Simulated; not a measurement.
# HgH2Cl2, PBE: a self-consistent calculation at fixed positions

Program: an electronic-structure code (development build), plane waves with its own PAW datasets. The cell is a known structure type with other elements put in, at an estimated volume. It was generated, and needn't be a real material.

## Input

Lengths are in Å, energies in eV and positions fractional. Keys for the starting density, mixing and convergence are left out.

```yaml
crystal:
  lattice:
    - [4.097974, 4.153474, 0.0]
    - [4.097974, -4.153474, 0.0]
    - [0.0, 0.0, -3.967975]
  atoms:
    - { symbol: Hg, position: [0.0, 0.0, 0.0] }
    - { symbol: H, position: [0.25, 0.75, 0.0] }
    - { symbol: H, position: [0.75, 0.25, 0.0] }
    - { symbol: Cl, position: [0.226, 0.226, 0.5] }
    - { symbol: Cl, position: [0.774, 0.774, 0.5] }
kpoints:
  mp_grid: { grid: [3, 3, 5], shift: [0.0, 0.0, 0.0] }
magnetization:
  spin_polarized: false
scf:
  occupations: { method: fermi_dirac }
  lower_state_search: "off"
hamiltonian:
  pseudopotentials: { kind: paw }
  xc: pbe
basis:
  ecutwfc: 420
```

## Result

- Free energy: -16001.5875 eV per cell, -3200.3175 eV per atom (its zero depends on the PAW datasets)
- Energy extrapolated to zero smearing: -16001.5555 eV per cell
- Valence electrons: 36
- k-points at the start of the run: 12
- Spin: not polarised

Electrons near each atom are the smooth valence density's integral over a sphere (radii in Å: Hg 1.40, H 0.66, Cl 1.28). The spheres may overlap, only waves up to 11 Å⁻¹ are summed, and the values aren't ionic charges.

| Atom | Electrons |
|---|---|
| Hg 1 | 18.36 |
| H 2 | 0.48 |
| H 3 | 0.48 |
| Cl 4 | 6.05 |
| Cl 5 | 6.05 |

Long-wave Fourier components of the smooth valence density, as its integral over the cell times exp(-iG·r), in electrons:

| h k l | d, Å | Re | Im |
|---|---|---|---|
| 0 1 0 | 5.834 | 19.0 | 0.00 |
| 1 0 0 | 5.834 | 19.0 | 0.00 |
| 1 -1 0 | 4.154 | 23.3 | 0.00 |
| 1 1 0 | 4.098 | 7.42 | 0.00 |
| 0 0 1 | 3.968 | 6.87 | 0.00 |
| 0 1 1 | 3.281 | 12.2 | 0.00 |
| 0 1 -1 | 3.281 | 12.2 | 0.00 |
| 1 0 1 | 3.281 | 12.2 | 0.00 |
| 1 0 -1 | 3.281 | 12.2 | 0.00 |
| 0 2 0 | 2.917 | 4.73 | 0.00 |
| 2 0 0 | 2.917 | 4.73 | 0.00 |
| 1 -1 1 | 2.869 | 4.38 | 0.00 |
| 1 -1 -1 | 2.869 | 4.38 | 0.00 |
| 1 1 1 | 2.851 | 19.2 | 0.00 |

This state isn't known to be the ground state.
